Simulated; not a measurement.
# ScSnPd2, r2SCAN: a self-consistent calculation at fixed positions

Program: an electronic-structure code (development build), plane waves with its own PAW datasets. The cell is a known structure type with other elements put in, at an estimated volume. It was generated, and needn't be a real material.

## Input

Lengths are in Å, energies in eV and positions fractional. Keys for the starting density, mixing and convergence are left out.

```yaml
crystal:
  lattice:
    - [0.0, 3.22370425, 3.22370425]
    - [3.22370425, 0.0, 3.22370425]
    - [3.22370425, 3.22370425, 0.0]
  atoms:
    - { symbol: Sc, position: [0.5, 0.5, 0.5] }
    - { symbol: Sn, position: [0.0, 0.0, 0.0] }
    - { symbol: Pd, position: [0.25, 0.25, 0.25] }
    - { symbol: Pd, position: [0.75, 0.75, 0.75] }
kpoints:
  mp_grid: { grid: [5, 5, 5], shift: [0.0, 0.0, 0.0] }
magnetization:
  spin_polarized: false
scf:
  occupations: { method: gaussian, width: 0.1033 }
  lower_state_search: "off"
hamiltonian:
  pseudopotentials: { kind: paw }
  xc: r2scan
basis:
  ecutwfc: 500
```

## Result

- Free energy: -22154.2257 eV per cell, -5538.5564 eV per atom (its zero depends on the PAW datasets)
- Energy extrapolated to zero smearing: -22154.2186 eV per cell
- Valence electrons: 61
- k-points at the start of the run: 10
- Spin: not polarised

Electrons near each atom are the smooth valence density's integral over a sphere (radii in Å: Sc 1.40, Sn 1.40, Pd 1.40). The spheres may overlap, only waves up to 11 Å⁻¹ are summed, and the values aren't ionic charges.

| Atom | Electrons |
|---|---|
| Sc 1 | 9.64 |
| Sn 2 | 12.44 |
| Pd 3 | 17.49 |
| Pd 4 | 17.49 |

Long-wave Fourier components of the smooth valence density, as its integral over the cell times exp(-iG·r), in electrons:

| h k l | d, Å | Re | Im |
|---|---|---|---|
| 0 0 1 | 3.722 | 2.21 | 0.00 |
| 0 1 0 | 3.722 | 2.21 | 0.00 |
| 1 0 0 | 3.722 | 2.21 | 0.00 |
| 1 1 1 | 3.722 | 2.21 | 0.00 |
| 0 1 1 | 3.224 | -9.36 | 0.00 |
| 1 0 1 | 3.224 | -9.36 | 0.00 |
| 1 1 0 | 3.224 | -9.36 | 0.00 |
| 1 2 1 | 2.280 | 28.6 | 0.00 |
| 2 1 1 | 2.280 | 28.6 | 0.00 |
| 0 1 -1 | 2.280 | 28.6 | 0.00 |
| 1 0 -1 | 2.280 | 28.6 | 0.00 |
| 1 1 2 | 2.280 | 28.6 | 0.00 |
| 1 -1 0 | 2.280 | 28.6 | 0.00 |
| 0 1 2 | 1.944 | 1.12 | 0.00 |

This state isn't known to be the ground state.
